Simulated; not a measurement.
# Sn2Au2Ce2, a composed functional: a self-consistent calculation at fixed positions

Program: an electronic-structure code (development build), plane waves with its own PAW datasets. The cell is a known structure type with other elements put in, at an estimated volume. It was generated, and needn't be a real material.

## Input

Lengths are in Å, energies in eV and positions fractional. Keys for the starting density, mixing and convergence are left out.

```yaml
crystal:
  lattice:
    - [4.64859831, 0.0, 0.0]
    - [-2.32429915, 4.02580622, 0.0]
    - [0.0, 0.0, 7.67951384]
  atoms:
    - { symbol: Sn, position: [0.3333, 0.6667, 0.48] }
    - { symbol: Sn, position: [0.6666, 0.3333, 0.98] }
    - { symbol: Au, position: [0.3333, 0.6667, 0.046] }
    - { symbol: Au, position: [0.6666, 0.3333, 0.546] }
    - { symbol: Ce, position: [0.0, 0.0, 0.0] }
    - { symbol: Ce, position: [0.0, 0.0, 0.5] }
kpoints:
  mp_grid: { grid: [5, 5, 3], shift: [0.0, 0.0, 0.0] }
magnetization:
  spin_polarized: false
scf:
  occupations: { method: gaussian, width: 0.1867 }
  lower_state_search: "off"
hamiltonian:
  pseudopotentials: { kind: paw }
  xc: { exchange: { pbe: 0.59, rpbe: 0.41 }, correlation: pbesol }
basis:
  ecutwfc: 420
```

## Result

- Free energy: -51591.7545 eV per cell, -8598.6257 eV per atom (its zero depends on the PAW datasets)
- Energy extrapolated to zero smearing: -51591.6645 eV per cell
- Valence electrons: 90
- k-points at the start of the run: 24
- Spin: not polarised

Electrons near each atom are the smooth valence density's integral over a sphere (radii in Å: Sn 1.40, Au 1.40, Ce 1.40). The spheres may overlap, only waves up to 11 Å⁻¹ are summed, and the values aren't ionic charges.

| Atom | Electrons |
|---|---|
| Sn 1 | 12.73 |
| Sn 2 | 12.73 |
| Au 3 | 18.23 |
| Au 4 | 18.23 |
| Ce 5 | 9.87 |
| Ce 6 | 9.87 |

Long-wave Fourier components of the smooth valence density, as its integral over the cell times exp(-iG·r), in electrons:

| h k l | d, Å | Re | Im |
|---|---|---|---|
| 0 1 0 | 4.026 | -10.9 | 0.00 |
| 1 -1 0 | 4.026 | -10.9 | -0.01 |
| 1 0 0 | 4.026 | -10.9 | -0.01 |
| 0 0 2 | 3.840 | 55.6 | -10.4 |
| 0 1 1 | 3.566 | 8.59 | 6.16 |
| 0 1 -1 | 3.566 | -8.59 | 6.16 |
| 1 0 1 | 3.566 | -8.59 | -6.17 |
| 1 0 -1 | 3.566 | 8.59 | -6.16 |
| 1 -1 1 | 3.566 | 8.59 | 6.17 |
| 1 -1 -1 | 3.566 | -8.59 | 6.16 |
| 0 1 2 | 2.779 | -8.33 | 4.01 |
| 0 1 -2 | 2.779 | -8.33 | -4.01 |
| 1 -1 2 | 2.779 | -8.34 | 4.01 |
| 1 -1 -2 | 2.779 | -8.34 | -4.02 |

This state isn't known to be the ground state.
